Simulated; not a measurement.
# Eu8Ir2, PBE: a self-consistent calculation at fixed positions

Program: an electronic-structure code (development build), plane waves with its own PAW datasets. The cell is strained, with displaced atoms. It was generated, and needn't be a real material.

## Input

Lengths are in Å, energies in eV and positions fractional. Keys for the starting density, mixing and convergence are left out.

```yaml
crystal:
  lattice:
    - [-4.750808, 4.677759, 4.338093]
    - [4.701769, -4.582702, 4.181323]
    - [4.841006, 4.6729, -4.234675]
  atoms:
    - { symbol: Eu, position: [0.233894, 0.900969, 0.265021] }
    - { symbol: Eu, position: [0.717567, 0.901297, 0.211562] }
    - { symbol: Eu, position: [0.6072, 0.911227, 0.676402] }
    - { symbol: Eu, position: [0.673955, 0.502586, 0.816734] }
    - { symbol: Eu, position: [0.535196, 0.335598, 0.238793] }
    - { symbol: Eu, position: [0.088532, 0.777788, 0.742922] }
    - { symbol: Eu, position: [0.149891, 0.315174, 0.819659] }
    - { symbol: Eu, position: [0.07224, 0.397287, 0.322572] }
    - { symbol: Ir, position: [0.981429, 0.981281, 0.976525] }
    - { symbol: Ir, position: [0.751719, 0.273663, 0.505962] }
kpoints:
  mp_grid: { grid: [3, 3, 3], shift: [0.0, 0.5, 0.0] }
magnetization:
  spin_polarized: false
scf:
  occupations: { method: fermi_dirac }
  lower_state_search: "off"
hamiltonian:
  pseudopotentials: { kind: paw }
  xc: pbe
basis:
  ecutwfc: 420
```

## Result

- Free energy: -93951.0047 eV per cell, -9395.1005 eV per atom (its zero depends on the PAW datasets)
- Energy extrapolated to zero smearing: -93947.4938 eV per cell
- Valence electrons: 170
- k-points at the start of the run: 14
- Spin: not polarised

Electrons near each atom are the smooth valence density's integral over a sphere (radii in Å: Eu 1.40, Ir 1.40). The spheres may overlap, only waves up to 11 Å⁻¹ are summed, and the values aren't ionic charges.

| Atom | Electrons |
|---|---|
| Eu 1 | 14.73 |
| Eu 2 | 14.70 |
| Eu 3 | 14.70 |
| Eu 4 | 14.71 |
| Eu 5 | 14.83 |
| Eu 6 | 14.78 |
| Eu 7 | 14.67 |
| Eu 8 | 14.69 |
| Ir 9 | 15.91 |
| Ir 10 | 15.89 |

Long-wave Fourier components of the smooth valence density, as its integral over the cell times exp(-iG·r), in electrons:

| h k l | d, Å | Re | Im |
|---|---|---|---|
| 0 0 1 | 6.742 | 1.56 | 0.61 |
| 1 -1 0 | 6.614 | 0.73 | -2.39 |
| 1 0 -1 | 6.391 | 18.1 | -18.9 |
| 1 0 0 | 6.367 | 15.5 | 16.0 |
| 0 1 0 | 6.317 | 11.9 | -8.53 |
| 0 1 -1 | 6.227 | 22.1 | 19.4 |
| 1 -1 -1 | 4.771 | 39.7 | -12.1 |
| 1 -1 1 | 4.674 | 39.0 | 2.01 |
| 1 1 -1 | 4.259 | -2.54 | 6.17 |
| 1 0 -2 | 3.827 | -4.65 | -6.03 |
| 0 1 1 | 3.826 | -2.48 | 2.69 |
| 1 0 1 | 3.811 | 5.70 | 0.62 |
| 2 -1 -1 | 3.810 | -17.6 | -9.35 |
| 2 -1 0 | 3.780 | -4.48 | 12.3 |

This state isn't known to be the ground state.
